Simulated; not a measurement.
# In4Zn2S8, a composed functional: a self-consistent calculation at fixed positions

Program: an electronic-structure code (development build), plane waves with its own PAW datasets. The cell is strained, with displaced atoms. It was generated, and needn't be a real material.

## Input

Lengths are in Å, energies in eV and positions fractional. Keys for the starting density, mixing and convergence are left out.

```yaml
crystal:
  lattice:
    - [3.85125, -0.007553, -0.024556]
    - [-1.932166, 3.371629, -0.023123]
    - [-0.157413, -0.262037, 24.70983]
  atoms:
    - { symbol: In, position: [0.33703, 0.660545, 0.090387] }
    - { symbol: In, position: [0.66647, 0.333604, 0.593921] }
    - { symbol: Zn, position: [0.03546, 0.022514, 0.404069] }
    - { symbol: Zn, position: [0.040053, 0.013903, 0.905994] }
    - { symbol: In, position: [0.653767, 0.345352, 0.250116] }
    - { symbol: In, position: [0.357968, 0.658967, 0.751986] }
    - { symbol: S, position: [0.669021, 0.321587, 0.437069] }
    - { symbol: S, position: [0.340705, 0.682696, 0.939476] }
    - { symbol: S, position: [0.994914, 0.00189, 0.065164] }
    - { symbol: S, position: [0.002161, 0.005209, 0.562599] }
    - { symbol: S, position: [0.331537, 0.671152, 0.194044] }
    - { symbol: S, position: [0.649783, 0.319274, 0.694482] }
    - { symbol: S, position: [0.979635, 0.014131, 0.303997] }
    - { symbol: S, position: [0.996778, 0.978394, 0.807666] }
kpoints:
  mp_grid: { grid: [5, 5, 1], shift: [0.0, 0.0, 0.5] }
magnetization:
  spin_polarized: false
scf:
  occupations: { method: fermi_dirac }
  lower_state_search: "off"
hamiltonian:
  pseudopotentials: { kind: paw }
  xc: { exchange: slater, correlation: lyp }
basis:
  ecutwfc: 420
```

## Result

- Free energy: -34856.3591 eV per cell, -2489.7399 eV per atom (its zero depends on the PAW datasets)
- Energy extrapolated to zero smearing: -34856.3445 eV per cell
- Valence electrons: 124
- k-points at the start of the run: 13
- Spin: not polarised

Electrons near each atom are the smooth valence density's integral over a sphere (radii in Å: In 1.40, Zn 1.40, S 1.32). The spheres may overlap, only waves up to 11 Å⁻¹ are summed, and the values aren't ionic charges.

| Atom | Electrons |
|---|---|
| In 1 | 11.79 |
| In 2 | 11.74 |
| Zn 3 | 11.33 |
| Zn 4 | 11.34 |
| In 5 | 11.49 |
| In 6 | 11.47 |
| S 7 | 5.24 |
| S 8 | 5.24 |
| S 9 | 5.52 |
| S 10 | 5.44 |
| S 11 | 5.30 |
| S 12 | 5.31 |
| S 13 | 5.28 |
| S 14 | 5.26 |

Long-wave Fourier components of the smooth valence density, as its integral over the cell times exp(-iG·r), in electrons:

| h k l | d, Å | Re | Im |
|---|---|---|---|
| 0 0 1 | 24.704 | 0.53 | -0.10 |
| 0 0 2 | 12.352 | -7.65 | -0.79 |
| 0 0 3 | 8.235 | 0.53 | 0.08 |
| 0 0 4 | 6.176 | -5.32 | -1.61 |
| 0 0 5 | 4.941 | 0.88 | -0.66 |
| 0 0 6 | 4.117 | -56.8 | -0.72 |
| 0 0 7 | 3.529 | -1.91 | 0.55 |
| 0 1 0 | 3.367 | 7.12 | -2.10 |
| 1 -1 0 | 3.349 | 10.0 | -1.34 |
| 0 1 -1 | 3.346 | 3.66 | 19.4 |
| 1 0 0 | 3.337 | 4.97 | -3.29 |
| 0 1 1 | 3.327 | -3.97 | 19.8 |
| 1 -1 -1 | 3.319 | 3.38 | 17.7 |
| 1 -1 1 | 3.318 | -2.72 | 17.9 |

This state isn't known to be the ground state.
